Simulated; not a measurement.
# Fe2Li2As2, r2SCAN: a self-consistent calculation at fixed positions

Program: an electronic-structure code (development build), plane waves with its own PAW datasets. The cell is a known structure type with other elements put in, then strained and with its atoms displaced. It was generated, and needn't be a real material.

## Input

Lengths are in Å, energies in eV and positions fractional. Keys for the starting density, mixing and convergence are left out.

```yaml
crystal:
  lattice:
    - [3.82788, 0.031775, 0.028745]
    - [0.031775, 3.782659, -0.050713]
    - [0.046906, -0.082753, 6.382638]
  atoms:
    - { symbol: Fe, position: [0.972608, 0.009882, 0.999967] }
    - { symbol: Fe, position: [0.492218, 0.50159, 0.988] }
    - { symbol: Li, position: [0.494271, 0.994387, 0.754004] }
    - { symbol: Li, position: [0.996629, 0.500811, 0.218538] }
    - { symbol: As, position: [0.513321, 0.997459, 0.235871] }
    - { symbol: As, position: [0.027149, 0.489679, 0.761989] }
kpoints:
  mp_grid: { grid: [5, 5, 3], shift: [0.5, 0.5, 0.5] }
magnetization:
  spin_polarized: false
scf:
  occupations: { method: fermi_dirac }
  lower_state_search: "off"
hamiltonian:
  pseudopotentials: { kind: paw }
  xc: r2scan
basis:
  ecutwfc: 500
```

## Result

- Free energy: -19111.6065 eV per cell, -3185.2677 eV per atom (its zero depends on the PAW datasets)
- Energy extrapolated to zero smearing: -19111.5398 eV per cell
- Valence electrons: 68
- k-points at the start of the run: 38
- Spin: not polarised

Electrons near each atom are the smooth valence density's integral over a sphere (radii in Å: Fe 1.40, Li 1.40, As 1.40). The spheres may overlap, only waves up to 11 Å⁻¹ are summed, and the values aren't ionic charges.

| Atom | Electrons |
|---|---|
| Fe 1 | 16.09 |
| Fe 2 | 16.08 |
| Li 3 | 3.12 |
| Li 4 | 3.23 |
| As 5 | 14.27 |
| As 6 | 14.33 |

Long-wave Fourier components of the smooth valence density, as its integral over the cell times exp(-iG·r), in electrons:

| h k l | d, Å | Re | Im |
|---|---|---|---|
| 0 0 1 | 6.380 | 32.3 | 1.18 |
| 1 0 0 | 3.827 | -0.30 | 0.55 |
| 0 1 0 | 3.781 | -0.01 | -1.16 |
| 1 0 1 | 3.304 | 2.91 | 17.8 |
| 0 1 -1 | 3.292 | -0.97 | 17.6 |
| 1 0 -1 | 3.260 | -2.77 | -14.7 |
| 0 1 1 | 3.216 | 0.59 | -18.7 |
| 0 0 2 | 3.190 | -0.69 | 0.86 |
| 1 1 0 | 2.713 | -0.67 | 3.10 |
| 1 -1 0 | 2.667 | -0.66 | 6.18 |
| 1 1 -1 | 2.504 | 18.7 | 0.90 |
| 1 1 1 | 2.489 | 18.1 | 2.39 |
| 1 -1 1 | 2.487 | 16.9 | 4.12 |
| 0 1 -2 | 2.471 | -0.12 | 3.32 |

This state isn't known to be the ground state.
